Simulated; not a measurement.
# PrSi2Os2, PBE: a self-consistent calculation at fixed positions

Program: an electronic-structure code (development build), plane waves with its own PAW datasets. The cell is strained, with displaced atoms. It was generated, and needn't be a real material.

## Input

Lengths are in Å, energies in eV and positions fractional. Keys for the starting density, mixing and convergence are left out.

```yaml
crystal:
  lattice:
    - [0.113162, 4.242172, 0.035152]
    - [4.049206, 0.113162, 0.020417]
    - [2.056933, 2.135913, -4.895316]
  atoms:
    - { symbol: Pr, position: [0.999789, 0.008309, 0.006989] }
    - { symbol: Si, position: [0.383845, 0.374353, 0.260724] }
    - { symbol: Si, position: [0.6412, 0.620756, 0.732146] }
    - { symbol: Os, position: [0.751015, 0.246947, 0.500224] }
    - { symbol: Os, position: [0.242582, 0.763977, 0.49938] }
kpoints:
  mp_grid: { grid: [5, 5, 4], shift: [0.5, 0.0, 0.0] }
magnetization:
  spin_polarized: false
scf:
  occupations: { method: fermi_dirac }
  lower_state_search: "off"
hamiltonian:
  pseudopotentials: { kind: paw }
  xc: pbe
basis:
  ecutwfc: 420
```

## Result

- Free energy: -30978.0534 eV per cell, -6195.6107 eV per atom (its zero depends on the PAW datasets)
- Energy extrapolated to zero smearing: -30977.8685 eV per cell
- Valence electrons: 53
- k-points at the start of the run: 51
- Spin: not polarised

Electrons near each atom are the smooth valence density's integral over a sphere (radii in Å: Pr 1.40, Si 1.40, Os 1.40). The spheres may overlap, only waves up to 11 Å⁻¹ are summed, and the values aren't ionic charges.

| Atom | Electrons |
|---|---|
| Pr 1 | 10.45 |
| Si 2 | 4.14 |
| Si 3 | 4.19 |
| Os 4 | 15.21 |
| Os 5 | 15.19 |

Long-wave Fourier components of the smooth valence density, as the integral over the cell of the density times exp(-iG·r), in electrons:

| h k l | d, Å | Re | Im |
|---|---|---|---|
| 0 0 1 | 4.922 | -17.0 | -0.45 |
| 1 0 0 | 3.915 | 5.62 | 0.24 |
| 1 0 1 | 3.869 | 4.44 | -0.19 |
| 0 1 0 | 3.753 | 5.96 | -0.47 |
| 0 1 1 | 3.729 | 3.92 | -0.76 |
| 1 1 1 | 3.009 | -10.5 | -0.40 |
| 1 -1 0 | 2.849 | -10.2 | -0.88 |
| 1 0 -1 | 2.615 | 5.19 | 0.08 |
| 1 1 0 | 2.588 | 19.6 | -0.44 |
| 1 0 2 | 2.574 | 5.86 | -0.40 |
| 0 1 -1 | 2.560 | 4.39 | 0.00 |
| 1 1 2 | 2.546 | 18.9 | -0.75 |
| 0 1 2 | 2.537 | 5.87 | -0.54 |
| 1 -1 -1 | 2.471 | 18.0 | 1.18 |

This state isn't known to be the ground state. Spin polarisation was switched off, and a magnetic state may lie much lower.
